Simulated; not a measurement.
# Si2Os2Ho, PBE +U: a self-consistent calculation at fixed positions

Program: an electronic-structure code (development build), plane waves with its own PAW datasets. The cell is strained, with displaced atoms. It was generated, and needn't be a real material.

## Input

Lengths are in Å, energies in eV and positions fractional. Keys for the starting density, mixing and convergence are left out.

```yaml
crystal:
  lattice:
    - [0.000278, 4.044242, 0.000664]
    - [4.039857, 0.000278, 0.001149]
    - [2.018722, 2.021483, -4.739681]
  atoms:
    - { symbol: Si, position: [0.360036, 0.405969, 0.227983] }
    - { symbol: Si, position: [0.62828, 0.629823, 0.783087] }
    - { symbol: Os, position: [0.709671, 0.228318, 0.555409] }
    - { symbol: Os, position: [0.203695, 0.726334, 0.497796] }
    - { symbol: Ho, position: [0.067728, 0.003965, 0.998875] }
kpoints:
  mp_grid: { grid: [5, 5, 4], shift: [0.0, 0.0, 0.0] }
magnetization:
  spin_polarized: true
scf:
  occupations: { method: gaussian, width: 0.0213 }
hamiltonian:
  pseudopotentials: { kind: paw }
  xc: pbe
  hubbard:
    projectors: all-electron-ortho-atomic
    sites: [{ species: Ho, l: f, u_eff: 4.28 }]
basis:
  ecutwfc: 420
```

## Result

- Free energy: -35360.5923 eV per cell, -7072.1185 eV per atom (its zero depends on the PAW datasets)
- Energy extrapolated to zero smearing: -35360.5920 eV per cell
- Valence electrons: 61
- k-points at the start of the run: 51
- Spin: collinear
- Total spin moment of the cell: about 4.1 μB

Electrons near each atom are the smooth valence density's integral over a sphere (radii in Å: Si 1.40, Os 1.40, Ho 1.40). The spheres may overlap, only waves up to 11 Å⁻¹ are summed, and the values aren't ionic charges. The spin moments are the program's own, from other spheres that don't overlap.

| Atom | Electrons | Spin moment, μB |
|---|---|---|
| Si 1 | 4.29 | 0.00 |
| Si 2 | 4.72 | 0.00 |
| Os 3 | 15.28 | 0.01 |
| Os 4 | 15.30 | 0.01 |
| Ho 5 | 19.02 | 3.99 |

Eigenvalues of the Hubbard occupation matrices (spin up; spin down):

- Ho 5 4f: 1.00 1.00 1.00 1.00 1.00 1.00 1.00; 0.01 0.01 0.02 0.02 1.00 1.00 1.00

Long-wave Fourier components of the smooth valence density, as its integral over the cell times exp(-iG·r), in electrons:

| h k l | d, Å | Re | Im |
|---|---|---|---|
| 0 0 1 | 4.741 | -6.61 | 4.27 |
| 1 0 0 | 3.720 | 11.9 | -6.34 |
| 1 0 1 | 3.720 | 6.53 | -6.75 |
| 0 1 0 | 3.717 | 12.5 | -0.08 |
| 0 1 1 | 3.716 | 16.7 | 0.03 |
| 1 1 1 | 2.858 | -2.81 | -10.0 |
| 1 -1 0 | 2.858 | -3.35 | -7.02 |
| 1 0 -1 | 2.491 | 13.3 | -3.77 |
| 0 1 -1 | 2.490 | 9.67 | -1.21 |
| 1 0 2 | 2.490 | 16.5 | -4.98 |
| 0 1 2 | 2.489 | 6.90 | 0.76 |
| 1 1 0 | 2.449 | 23.2 | 0.82 |
| 1 -1 1 | 2.448 | 24.8 | -4.84 |
| 1 -1 -1 | 2.447 | 23.8 | -0.43 |

This state isn't known to be the ground state. An open f shell has many self-consistent states, and a run often ends in a higher one.
